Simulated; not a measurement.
# Si2Cr, PBE: a self-consistent calculation at fixed positions

Program: an electronic-structure code (development build), plane waves with its own PAW datasets. The cell is a known structure type with other elements put in, at an estimated volume. It was generated, and needn't be a real material.

## Input

Lengths are in Å, energies in eV and positions fractional. Keys for the starting density, mixing and convergence are left out.

```yaml
crystal:
  lattice:
    - [3.573149, 0.0, 0.0]
    - [-1.786575, 3.094443, 0.0]
    - [0.0, 0.0, 3.693457]
  atoms:
    - { symbol: Si, position: [0.3333, 0.6667, 0.5] }
    - { symbol: Si, position: [0.6666, 0.3333, 0.5] }
    - { symbol: Cr, position: [0.0, 0.0, 0.0] }
kpoints:
  mp_grid: { grid: [6, 6, 5], shift: [0.0, 0.0, 0.5] }
magnetization:
  spin_polarized: false
scf:
  occupations: { method: gaussian, width: 0.0555 }
  lower_state_search: "off"
hamiltonian:
  pseudopotentials: { kind: paw }
  xc: pbe
basis:
  ecutwfc: 420
```

## Result

- Free energy: -4645.7319 eV per cell, -1548.5773 eV per atom (its zero depends on the PAW datasets)
- Energy extrapolated to zero smearing: -4645.7274 eV per cell
- Valence electrons: 22
- k-points at the start of the run: 39
- Spin: not polarised

Electrons near each atom are the smooth valence density's integral over a sphere (radii in Å: Si 1.40, Cr 1.40). The spheres may overlap, only waves up to 11 Å⁻¹ are summed, and the values aren't ionic charges.

| Atom | Electrons |
|---|---|
| Si 1 | 4.36 |
| Si 2 | 4.36 |
| Cr 3 | 13.24 |

Long-wave Fourier components of the smooth valence density, as the integral over the cell of the density times exp(-iG·r), in electrons:

| h k l | d, Å | Re | Im |
|---|---|---|---|
| 0 0 1 | 3.693 | 7.01 | 0.00 |
| 0 1 0 | 3.094 | 8.38 | 0.00 |
| 1 0 0 | 3.094 | 8.38 | 0.00 |
| 1 -1 0 | 3.094 | 8.38 | 0.00 |
| 0 1 1 | 2.372 | 8.25 | 0.00 |
| 0 1 -1 | 2.372 | 8.25 | 0.00 |
| 1 0 1 | 2.372 | 8.25 | 0.00 |
| 1 0 -1 | 2.372 | 8.25 | 0.00 |
| 1 -1 1 | 2.372 | 8.25 | 0.00 |
| 1 -1 -1 | 2.372 | 8.25 | 0.00 |
| 0 0 2 | 1.847 | 6.01 | 0.00 |
| 1 1 0 | 1.787 | 5.51 | 0.00 |
| 1 -2 0 | 1.787 | 5.51 | 0.00 |
| 2 -1 0 | 1.787 | 5.51 | 0.00 |

This state isn't known to be the ground state. Spin polarisation was switched off, and a magnetic state may lie much lower.
